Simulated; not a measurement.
# O6Ag4, PBE: a self-consistent calculation at fixed positions

Program: an electronic-structure code (development build), plane waves with its own PAW datasets. The cell is strained, with displaced atoms. It was generated, and needn't be a real material.

## Input

Lengths are in Å, energies in eV and positions fractional. Keys for the starting density, mixing and convergence are left out.

```yaml
crystal:
  lattice:
    - [-0.004283, 0.003317, 3.721181]
    - [-0.002972, -5.323531, 1.855842]
    - [6.524962, -0.000639, -1.868113]
  atoms:
    - { symbol: O, position: [0.847354, 0.02875, 0.030995] }
    - { symbol: O, position: [0.583062, 0.487115, 0.48321] }
    - { symbol: Ag, position: [0.521345, 0.724567, 0.904356] }
    - { symbol: Ag, position: [0.377515, 0.260825, 0.100305] }
    - { symbol: Ag, position: [0.459769, 0.245755, 0.537437] }
    - { symbol: Ag, position: [0.061688, 0.808737, 0.402525] }
    - { symbol: O, position: [0.918874, 0.551403, 0.145001] }
    - { symbol: O, position: [0.3452, 0.478774, 0.807383] }
    - { symbol: O, position: [0.524053, 0.065934, 0.326372] }
    - { symbol: O, position: [0.203127, 0.987391, 0.645614] }
kpoints:
  mp_grid: { grid: [5, 4, 3], shift: [0.0, 0.5, 0.5] }
magnetization:
  spin_polarized: false
scf:
  occupations: { method: fermi_dirac }
  lower_state_search: "off"
hamiltonian:
  pseudopotentials: { kind: paw }
  xc: pbe
basis:
  ecutwfc: 420
```

## Result

- Free energy: -33745.9247 eV per cell, -3374.5925 eV per atom (its zero depends on the PAW datasets)
- Energy extrapolated to zero smearing: -33745.8769 eV per cell
- Valence electrons: 112
- k-points at the start of the run: 30
- Spin: not polarised

Electrons near each atom are the smooth valence density's integral over a sphere (radii in Å: O 0.95, Ag 1.40). The spheres may overlap, only waves up to 11 Å⁻¹ are summed, and the values aren't ionic charges.

| Atom | Electrons |
|---|---|
| O 1 | 5.48 |
| O 2 | 5.75 |
| Ag 3 | 18.68 |
| Ag 4 | 18.61 |
| Ag 5 | 19.46 |
| Ag 6 | 18.37 |
| O 7 | 5.59 |
| O 8 | 5.68 |
| O 9 | 5.93 |
| O 10 | 5.58 |

Long-wave Fourier components of the smooth valence density, as its integral over the cell times exp(-iG·r), in electrons:

| h k l | d, Å | Re | Im |
|---|---|---|---|
| 0 0 1 | 6.523 | -3.30 | -7.63 |
| 0 1 0 | 5.325 | 2.36 | -3.40 |
| 0 1 -1 | 4.126 | -1.47 | 9.27 |
| 0 1 1 | 4.124 | -13.6 | -1.04 |
| 1 0 -1 | 3.396 | -8.71 | 17.9 |
| 1 1 -1 | 3.392 | -30.7 | -24.1 |
| 1 0 0 | 3.392 | -26.6 | -15.1 |
| 1 1 0 | 3.388 | 0.15 | 22.3 |
| 0 0 2 | 3.261 | 25.2 | 3.27 |
| 0 1 -2 | 2.782 | 36.0 | -6.86 |
| 0 1 2 | 2.781 | -33.2 | -5.53 |
| 1 0 -2 | 2.736 | -5.84 | 0.55 |
| 1 1 -2 | 2.735 | -3.87 | -7.39 |
| 1 0 1 | 2.731 | -4.02 | -6.30 |

This state isn't known to be the ground state.
